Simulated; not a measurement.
# Y2Mn2O6, r2SCAN: a self-consistent calculation at fixed positions

Program: an electronic-structure code (development build), plane waves with its own PAW datasets. The cell is strained, with displaced atoms. It was generated, and needn't be a real material.

## Input

Lengths are in Å, energies in eV and positions fractional. Keys for the starting density, mixing and convergence are left out.

```yaml
crystal:
  lattice:
    - [3.564075, -0.063676, 0.02195]
    - [1.726888, 3.043649, -0.009579]
    - [0.068652, -0.074232, 11.104149]
  atoms:
    - { symbol: "Y", position: [0.095381, 0.918964, 0.983029] }
    - { symbol: "Y", position: [0.040359, 0.010191, 0.498447] }
    - { symbol: Mn, position: [0.689477, 0.631249, 0.236738], spin: 4.5 }
    - { symbol: Mn, position: [0.353674, 0.344624, 0.738092], spin: 4.5 }
    - { symbol: O, position: [0.987116, 0.969245, 0.247337] }
    - { symbol: O, position: [0.977079, 0.087922, 0.766515] }
    - { symbol: O, position: [0.711926, 0.648621, 0.093196] }
    - { symbol: O, position: [0.349103, 0.297331, 0.583008] }
    - { symbol: O, position: [0.685642, 0.63336, 0.395973] }
    - { symbol: O, position: [0.293265, 0.315101, 0.91563] }
kpoints:
  mp_grid: { grid: [6, 6, 2], shift: [0.0, 0.0, 0.0] }
magnetization:
  spin_polarized: true
scf:
  occupations: { method: fermi_dirac, width: 0.0868 }
hamiltonian:
  pseudopotentials: { kind: paw }
  xc: r2scan
basis:
  ecutwfc: 500
```

## Result

- Free energy: -18950.0654 eV per cell, -1895.0065 eV per atom (its zero depends on the PAW datasets)
- Energy extrapolated to zero smearing: -18950.0515 eV per cell
- Valence electrons: 88
- k-points at the start of the run: 40
- Spin: collinear
- Total spin moment of the cell: about 8.0 μB

Electrons near each atom are the smooth valence density's integral over a sphere (radii in Å: Y 1.40, Mn 1.40, O 0.95). The spheres may overlap, only waves up to 11 Å⁻¹ are summed, and the values aren't ionic charges. The spin moments are the program's own, from other spheres that don't overlap.

| Atom | Electrons | Spin moment, μB |
|---|---|---|
| Y 1 | 9.32 | 0.01 |
| Y 2 | 9.06 | 0.01 |
| Mn 3 | 16.16 | 2.70 |
| Mn 4 | 15.22 | 3.13 |
| O 5 | 5.69 | 0.00 |
| O 6 | 5.71 | 0.12 |
| O 7 | 5.97 | 0.07 |
| O 8 | 5.92 | 0.05 |
| O 9 | 5.84 | 0.03 |
| O 10 | 5.91 | -0.01 |

Long-wave Fourier components of the smooth valence density, as its integral over the cell times exp(-iG·r), in electrons:

| h k l | d, Å | Re | Im |
|---|---|---|---|
| 0 0 1 | 11.103 | 1.02 | -0.02 |
| 0 0 2 | 5.551 | -11.0 | -0.83 |
| 0 0 3 | 3.701 | -1.49 | 2.37 |
| 1 0 0 | 3.131 | 2.03 | -1.55 |
| 0 1 0 | 3.074 | -3.33 | -1.77 |
| 1 1 0 | 3.035 | 0.06 | -3.37 |
| 1 0 1 | 3.027 | 28.7 | -2.74 |
| 1 0 -1 | 3.000 | -25.0 | 1.87 |
| 0 1 -1 | 2.972 | -27.8 | 1.61 |
| 0 1 1 | 2.953 | 26.6 | 7.16 |
| 1 1 1 | 2.931 | -24.3 | 0.21 |
| 1 1 -1 | 2.925 | 22.3 | -1.76 |
| 0 0 4 | 2.776 | 24.8 | 5.88 |
| 1 0 2 | 2.747 | 8.21 | -3.55 |

This state isn't known to be the ground state.
